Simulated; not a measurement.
# InI3Mg, HSE06 with spin-orbit coupling: a self-consistent calculation at fixed positions

Program: an electronic-structure code (development build), plane waves with its own PAW datasets. The cell is a crystal's, with a point defect. It was generated, and needn't be a real material.

## Input

Lengths are in Å, energies in eV and positions fractional. Keys for the starting density, mixing and convergence are left out.

```yaml
crystal:
  lattice:
    - [5.62594, -0.003045, 0.000899]
    - [-0.003045, 5.629976, 0.000408]
    - [0.000899, 0.000408, 5.631421]
  atoms:
    - { symbol: In, position: [0.042545, 0.992743, 0.987455] }
    - { symbol: I, position: [0.991673, 0.573699, 0.509615] }
    - { symbol: I, position: [0.493244, 0.009661, 0.472397] }
    - { symbol: I, position: [0.49577, 0.492245, 0.039642] }
    - { symbol: Mg, position: [0.072503, 0.523586, 0.035207] }
kpoints:
  mp_grid: { grid: [2, 2, 2], shift: [0, 0, 0] }
magnetization:
  noncollinear: true
  spin_orbit: true
scf:
  occupations: { method: fermi_dirac, width: 0.0114 }
hamiltonian:
  pseudopotentials: { kind: paw_fr }
  xc: hse06
basis:
  ecutwfc: 420
```

## Result

The hybrid ran on the mesh above. Its free energy and density were then corrected to a 3×3×3 mesh, by adding the change that a PBE run showed between the two meshes.

- Free energy: -30070.8193 eV per cell, -6014.1639 eV per atom (its zero depends on the PAW datasets)
- Valence electrons: 74
- k-points at the start of the run: 8
- Spin: spinor wavefunctions, with every site's spin moment under 0.01 μB

Electrons near each atom are the smooth valence density's integral over a sphere (radii in Å: In 1.40, I 1.40, Mg 1.40). The spheres may overlap, only waves up to 11 Å⁻¹ are summed, and the values aren't ionic charges.

| Atom | Electrons |
|---|---|
| In 1 | 11.23 |
| I 2 | 15.12 |
| I 3 | 15.06 |
| I 4 | 15.18 |
| Mg 5 | 9.13 |

Long-wave Fourier components of the smooth valence density, as its integral over the cell times exp(-iG·r), in electrons:

| h k l | d, Å | Re | Im |
|---|---|---|---|
| 0 0 1 | 5.631 | 4.20 | -6.24 |
| 0 1 0 | 5.630 | -10.7 | 6.64 |
| 1 0 0 | 5.626 | 3.40 | -6.95 |
| 0 1 1 | 3.982 | -12.0 | -1.15 |
| 1 -1 0 | 3.982 | -9.50 | -8.06 |
| 0 1 -1 | 3.981 | -11.2 | -6.40 |
| 1 0 1 | 3.981 | 2.69 | -1.24 |
| 1 0 -1 | 3.979 | 4.30 | -11.3 |
| 1 1 0 | 3.977 | -8.93 | 8.66 |
| 1 -1 1 | 3.251 | 32.1 | 6.68 |
| 1 -1 -1 | 3.251 | 30.5 | 5.15 |
| 1 1 1 | 3.249 | 34.0 | -0.76 |
| 1 1 -1 | 3.248 | 31.9 | -1.86 |
| 0 0 2 | 2.816 | 40.1 | -4.30 |

This state isn't known to be the ground state.
